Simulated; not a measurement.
# Ni2Si2Np, r2SCAN with spin-orbit coupling: a self-consistent calculation at fixed positions

Program: an electronic-structure code (development build), plane waves with its own PAW datasets. The cell matches entry 1538026 of the Crystallography Open Database, at 1.029 times its volume per atom.

## Input

Lengths are in Å, energies in eV and positions fractional. Keys for the starting density, mixing and convergence are left out.

```yaml
crystal:
  lattice:
    - [0.0, 3.973107, 0.0]
    - [3.973107, 0.0, 0.0]
    - [1.986554, 1.986554, -4.778835]
  atoms:
    - { symbol: Ni, position: [0.75, 0.25, 0.5], spin: 2, spin_axis: [0.35836, 0.35836, -0.86207] }
    - { symbol: Ni, position: [0.25, 0.75, 0.5], spin: -2, spin_axis: [0.35836, 0.35836, -0.86207] }
    - { symbol: Si, position: [0.375, 0.375, 0.25] }
    - { symbol: Si, position: [0.625, 0.625, 0.75] }
    - { symbol: Np, position: [0.0, 0.0, 0.0], spin: 3, spin_axis: [0.35836, 0.35836, -0.86207] }
kpoints:
  mp_grid: { grid: [5, 5, 4], shift: [0.0, 0.0, 0.5] }
magnetization:
  noncollinear: true
  spin_orbit: true
scf:
  occupations: { method: methfessel_paxton, width: 0.0521 }
hamiltonian:
  pseudopotentials: { kind: paw_fr }
  xc: r2scan
basis:
  ecutwfc: 500
```

## Result

- Free energy: -27512.3666 eV per cell, -5502.4733 eV per atom (its zero depends on the PAW datasets)
- Energy extrapolated to zero smearing: -27512.3668 eV per cell
- Valence electrons: 59
- k-points at the start of the run: 60
- Spin: spinor wavefunctions
- Total spin moment of the cell: about (1.3, 1.3, -3.1) μB

Electrons near each atom are the smooth valence density's integral over a sphere (radii in Å: Ni 1.38, Si 1.40, Np 1.40). The spheres may overlap, only waves up to 11 Å⁻¹ are summed, and the values aren't ionic charges. The spin moments are the program's own, under a smooth weight round each atom that overlaps its neighbours', so an atom can show some of a neighbour's spin and they needn't add up to the total.

| Atom | Electrons | Spin moment (x, y, z), μB |
|---|---|---|
| Ni 1 | 18.03 | 0.00, 0.00, -0.01 |
| Ni 2 | 18.03 | 0.00, 0.00, -0.01 |
| Si 3 | 3.81 | 0.00, 0.00, 0.01 |
| Si 4 | 3.81 | 0.00, 0.00, 0.01 |
| Np 5 | 12.05 | 1.04, 1.04, -2.50 |

Long-wave Fourier components of the smooth valence density, as the integral over the cell of the density times exp(-iG·r), in electrons:

| h k l | d, Å | Re | Im |
|---|---|---|---|
| 0 0 1 | 4.779 | -21.5 | 0.00 |
| 0 1 1 | 3.669 | 5.87 | 0.00 |
| 1 0 1 | 3.669 | 5.87 | 0.00 |
| 0 1 0 | 3.669 | 5.88 | 0.00 |
| 1 0 0 | 3.669 | 5.88 | 0.00 |
| 1 -1 0 | 2.809 | -18.8 | 0.00 |
| 1 1 1 | 2.809 | -18.8 | 0.00 |
| 0 1 2 | 2.486 | 5.48 | 0.00 |
| 1 0 2 | 2.486 | 5.48 | 0.00 |
| 0 1 -1 | 2.486 | 5.50 | 0.00 |
| 1 0 -1 | 2.486 | 5.50 | 0.00 |
| 1 1 2 | 2.422 | 28.7 | 0.00 |
| 1 -1 1 | 2.422 | 28.7 | 0.00 |
| 1 -1 -1 | 2.422 | 28.7 | 0.00 |

This state isn't known to be the ground state. An open f shell has many self-consistent states, and a run often ends in a higher one.
